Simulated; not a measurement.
# Cd2Cu4Si2Se8, r2SCAN: a self-consistent calculation at fixed positions

Program: an electronic-structure code (development build), plane waves with its own PAW datasets. The cell is a known structure type with other elements put in, then strained and with its atoms displaced. It was generated, and needn't be a real material.

## Input

Lengths are in Å, energies in eV and positions fractional. Keys for the starting density, mixing and convergence are left out.

```yaml
crystal:
  lattice:
    - [8.18762, -0.084156, -0.12424]
    - [-0.071682, 6.855917, 0.066328]
    - [-0.102044, 0.063959, 6.789181]
  atoms:
    - { symbol: Cd, position: [0.993665, 0.327406, 0.892833] }
    - { symbol: Cd, position: [0.468896, 0.637983, 0.35432] }
    - { symbol: Cu, position: [0.241389, 0.16508, 0.375331] }
    - { symbol: Cu, position: [0.262235, 0.855697, 0.849699] }
    - { symbol: Cu, position: [0.793193, 0.163776, 0.379049] }
    - { symbol: Cu, position: [0.79442, 0.841668, 0.867336] }
    - { symbol: Si, position: [0.022303, 0.68186, 0.393179] }
    - { symbol: Si, position: [0.507348, 0.314722, 0.915843] }
    - { symbol: Se, position: [0.030594, 0.36501, 0.473638] }
    - { symbol: Se, position: [0.494221, 0.634683, 0.988864] }
    - { symbol: Se, position: [0.006027, 0.655945, 0.022462] }
    - { symbol: Se, position: [0.502486, 0.279648, 0.50306] }
    - { symbol: Se, position: [0.312672, 0.176744, 0.986442] }
    - { symbol: Se, position: [0.197056, 0.86591, 0.462257] }
    - { symbol: Se, position: [0.759212, 0.162567, 0.06744] }
    - { symbol: Se, position: [0.804379, 0.860731, 0.475664] }
kpoints:
  mp_grid: { grid: [3, 3, 3], shift: [0.0, 0.5, 0.0] }
magnetization:
  spin_polarized: false
scf:
  occupations: { method: fermi_dirac, width: 0.0463 }
  lower_state_search: "off"
hamiltonian:
  pseudopotentials: { kind: paw }
  xc: r2scan
basis:
  ecutwfc: 500
```

## Result

- Free energy: -88165.8144 eV per cell, -5510.3634 eV per atom (its zero depends on the PAW datasets)
- Energy extrapolated to zero smearing: -88165.8144 eV per cell
- Valence electrons: 252
- k-points at the start of the run: 14
- Spin: not polarised

Electrons near each atom are the smooth valence density's integral over a sphere (radii in Å: Cd 1.40, Cu 1.40, Si 1.40, Se 1.40). The spheres may overlap, only waves up to 11 Å⁻¹ are summed, and the values aren't ionic charges.

| Atom | Electrons |
|---|---|
| Cd 1 | 18.72 |
| Cd 2 | 18.64 |
| Cu 3 | 18.77 |
| Cu 4 | 18.24 |
| Cu 5 | 18.98 |
| Cu 6 | 18.24 |
| Si 7 | 4.15 |
| Si 8 | 3.95 |
| Se 9 | 15.26 |
| Se 10 | 15.17 |
| Se 11 | 15.16 |
| Se 12 | 15.00 |
| Se 13 | 15.48 |
| Se 14 | 15.62 |
| Se 15 | 15.29 |
| Se 16 | 15.28 |

Long-wave Fourier components of the smooth valence density, as the integral over the cell of the density times exp(-iG·r), in electrons:

| h k l | d, Å | Re | Im |
|---|---|---|---|
| 1 0 0 | 8.184 | 14.6 | -7.08 |
| 0 1 0 | 6.854 | 19.3 | -9.53 |
| 0 0 1 | 6.786 | -0.47 | -14.3 |
| 1 -1 0 | 5.308 | 4.87 | 13.3 |
| 1 0 -1 | 5.302 | 1.89 | -6.63 |
| 1 1 0 | 5.203 | 8.21 | -5.81 |
| 1 0 1 | 5.149 | 7.67 | 17.0 |
| 0 1 1 | 4.868 | -29.9 | 20.4 |
| 0 1 -1 | 4.778 | 10.5 | 14.3 |
| 1 -1 -1 | 4.251 | -22.3 | 6.17 |
| 1 1 -1 | 4.139 | -13.1 | 12.3 |
| 1 1 1 | 4.119 | -10.2 | -21.9 |
| 1 -1 1 | 4.114 | -0.63 | -3.02 |
| 2 0 0 | 4.092 | -17.7 | 29.9 |

This state isn't known to be the ground state.
